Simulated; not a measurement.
# Zr4O8, a composed functional: a self-consistent calculation at fixed positions

Program: an electronic-structure code (development build), plane waves with its own PAW datasets. The cell matches entry 9009919 of the Crystallography Open Database, at 0.981 times its volume per atom.

## Input

Lengths are in Å, energies in eV and positions fractional. Keys for the starting density, mixing and convergence are left out.

```yaml
crystal:
  lattice:
    - [5.03583999, 0.0, 0.0]
    - [0.0, 5.22662162, 0.0]
    - [0.0, 0.0, 5.04478288]
  atoms:
    - { symbol: Zr, position: [0.267, 0.03, 0.25] }
    - { symbol: Zr, position: [0.733, 0.97, 0.75] }
    - { symbol: Zr, position: [0.733, 0.53, 0.25] }
    - { symbol: Zr, position: [0.267, 0.47, 0.75] }
    - { symbol: O, position: [0.068, 0.361, 0.106] }
    - { symbol: O, position: [0.932, 0.639, 0.606] }
    - { symbol: O, position: [0.932, 0.861, 0.106] }
    - { symbol: O, position: [0.068, 0.139, 0.606] }
    - { symbol: O, position: [0.537, 0.229, 0.0] }
    - { symbol: O, position: [0.463, 0.771, 0.5] }
    - { symbol: O, position: [0.463, 0.729, 0.0] }
    - { symbol: O, position: [0.537, 0.271, 0.5] }
kpoints:
  mp_grid: { grid: [4, 4, 4], shift: [0.0, 0.0, 0.0] }
magnetization:
  spin_polarized: false
scf:
  occupations: { method: cold, width: 0.1864 }
  lower_state_search: "off"
hamiltonian:
  pseudopotentials: { kind: paw }
  xc:
    exchange: { pbe: { weight: 1.0, kappa: 1.098, mu: 0.1152 } }
    correlation: lda
basis:
  ecutwfc: 420
```

## Result

- Free energy: -21202.1659 eV per cell, -1766.8472 eV per atom (its zero depends on the PAW datasets)
- Energy extrapolated to zero smearing: -21202.1659 eV per cell
- Valence electrons: 96
- k-points at the start of the run: 27
- Spin: not polarised

Electrons near each atom are the smooth valence density's integral over a sphere (radii in Å: Zr 1.40, O 0.95). The spheres may overlap, only waves up to 11 Å⁻¹ are summed, and the values aren't ionic charges.

| Atom | Electrons |
|---|---|
| Zr 1 | 10.39 |
| Zr 2 | 10.39 |
| Zr 3 | 10.39 |
| Zr 4 | 10.39 |
| O 5 | 5.82 |
| O 6 | 5.82 |
| O 7 | 5.82 |
| O 8 | 5.82 |
| O 9 | 5.84 |
| O 10 | 5.84 |
| O 11 | 5.84 |
| O 12 | 5.84 |

Long-wave Fourier components of the smooth valence density, as its integral over the cell times exp(-iG·r), in electrons:

| h k l | d, Å | Re | Im |
|---|---|---|---|
| 1 0 0 | 5.036 | -5.07 | 0.00 |
| 1 1 0 | 3.626 | -7.07 | 0.00 |
| 1 -1 0 | 3.626 | 7.07 | 0.00 |
| 1 1 1 | 2.945 | -19.5 | 4.41 |
| 1 1 -1 | 2.945 | 19.5 | 4.41 |
| 1 -1 1 | 2.945 | -19.5 | 4.41 |
| 1 -1 -1 | 2.945 | 19.5 | 4.41 |
| 0 2 0 | 2.613 | -0.40 | 0.00 |
| 0 0 2 | 2.522 | 0.87 | -15.8 |
| 2 0 0 | 2.518 | 6.47 | 0.00 |
| 0 2 1 | 2.320 | 2.75 | 7.58 |
| 0 2 -1 | 2.320 | -2.75 | 7.58 |
| 1 2 0 | 2.320 | 9.90 | 0.00 |
| 1 -2 0 | 2.320 | 9.90 | 0.00 |

This state isn't known to be the ground state.
